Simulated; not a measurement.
# Mg4Zn8, r2SCAN: a self-consistent calculation at fixed positions

Program: an electronic-structure code (development build), plane waves with its own PAW datasets. The cell is disordered. It was generated, and needn't be a real material.

## Input

Lengths are in Å, energies in eV and positions fractional. Keys for the starting density, mixing and convergence are left out.

```yaml
crystal:
  lattice:
    - [7.212295, -0.5877, -0.581633]
    - [0.19657, 6.565474, 0.081862]
    - [0.175671, 0.445033, 4.308851]
  atoms:
    - { symbol: Mg, position: [0.861635, 0.606965, 0.416202] }
    - { symbol: Mg, position: [0.597221, 0.392289, 0.786483] }
    - { symbol: Mg, position: [0.08258, 0.812675, 0.967685] }
    - { symbol: Mg, position: [0.859499, 0.196506, 0.184228] }
    - { symbol: Zn, position: [0.508244, 0.598468, 0.243391] }
    - { symbol: Zn, position: [0.051553, 0.297203, 0.682797] }
    - { symbol: Zn, position: [0.391905, 0.738897, 0.709839] }
    - { symbol: Zn, position: [0.557045, 0.064436, 0.474913] }
    - { symbol: Zn, position: [0.19367, 0.015595, 0.44121] }
    - { symbol: Zn, position: [0.215853, 0.380347, 0.180578] }
    - { symbol: Zn, position: [0.378714, 0.067308, 0.959044] }
    - { symbol: Zn, position: [0.722661, 0.867823, 0.934539] }
kpoints:
  mp_grid: { grid: [3, 3, 4], shift: [0.5, 0.0, 0.0] }
magnetization:
  spin_polarized: false
scf:
  occupations: { method: fermi_dirac }
  lower_state_search: "off"
hamiltonian:
  pseudopotentials: { kind: paw }
  xc: r2scan
basis:
  ecutwfc: 500
```

## Result

- Free energy: -34308.8642 eV per cell, -2859.0720 eV per atom (its zero depends on the PAW datasets)
- Energy extrapolated to zero smearing: -34308.7997 eV per cell
- Valence electrons: 136
- k-points at the start of the run: 19
- Spin: not polarised

Electrons near each atom are the smooth valence density's integral over a sphere (radii in Å: Mg 1.40, Zn 1.40). The spheres may overlap, only waves up to 11 Å⁻¹ are summed, and the values aren't ionic charges.

| Atom | Electrons |
|---|---|
| Mg 1 | 8.98 |
| Mg 2 | 9.03 |
| Mg 3 | 9.10 |
| Mg 4 | 9.07 |
| Zn 5 | 11.48 |
| Zn 6 | 11.41 |
| Zn 7 | 11.49 |
| Zn 8 | 11.44 |
| Zn 9 | 11.58 |
| Zn 10 | 11.36 |
| Zn 11 | 11.55 |
| Zn 12 | 11.35 |

Long-wave Fourier components of the smooth valence density, as its integral over the cell times exp(-iG·r), in electrons:

| h k l | d, Å | Re | Im |
|---|---|---|---|
| 1 0 0 | 7.243 | -11.2 | -9.29 |
| 0 1 0 | 6.517 | 9.84 | -2.70 |
| 1 -1 0 | 4.962 | 1.67 | 4.28 |
| 1 1 0 | 4.735 | -7.70 | -15.9 |
| 0 0 1 | 4.302 | 3.75 | -0.91 |
| 0 1 1 | 3.795 | -2.19 | 11.0 |
| 1 0 -1 | 3.769 | -1.74 | 5.96 |
| 1 0 1 | 3.633 | -0.12 | -4.79 |
| 2 0 0 | 3.622 | 5.52 | -6.07 |
| 1 -1 -1 | 3.454 | 5.43 | 14.3 |
| 0 1 -1 | 3.416 | 7.41 | -1.24 |
| 1 1 1 | 3.276 | 7.61 | 16.2 |
| 0 2 0 | 3.259 | -0.37 | -1.09 |
| 2 -1 0 | 3.231 | -0.47 | -0.73 |

This state isn't known to be the ground state.
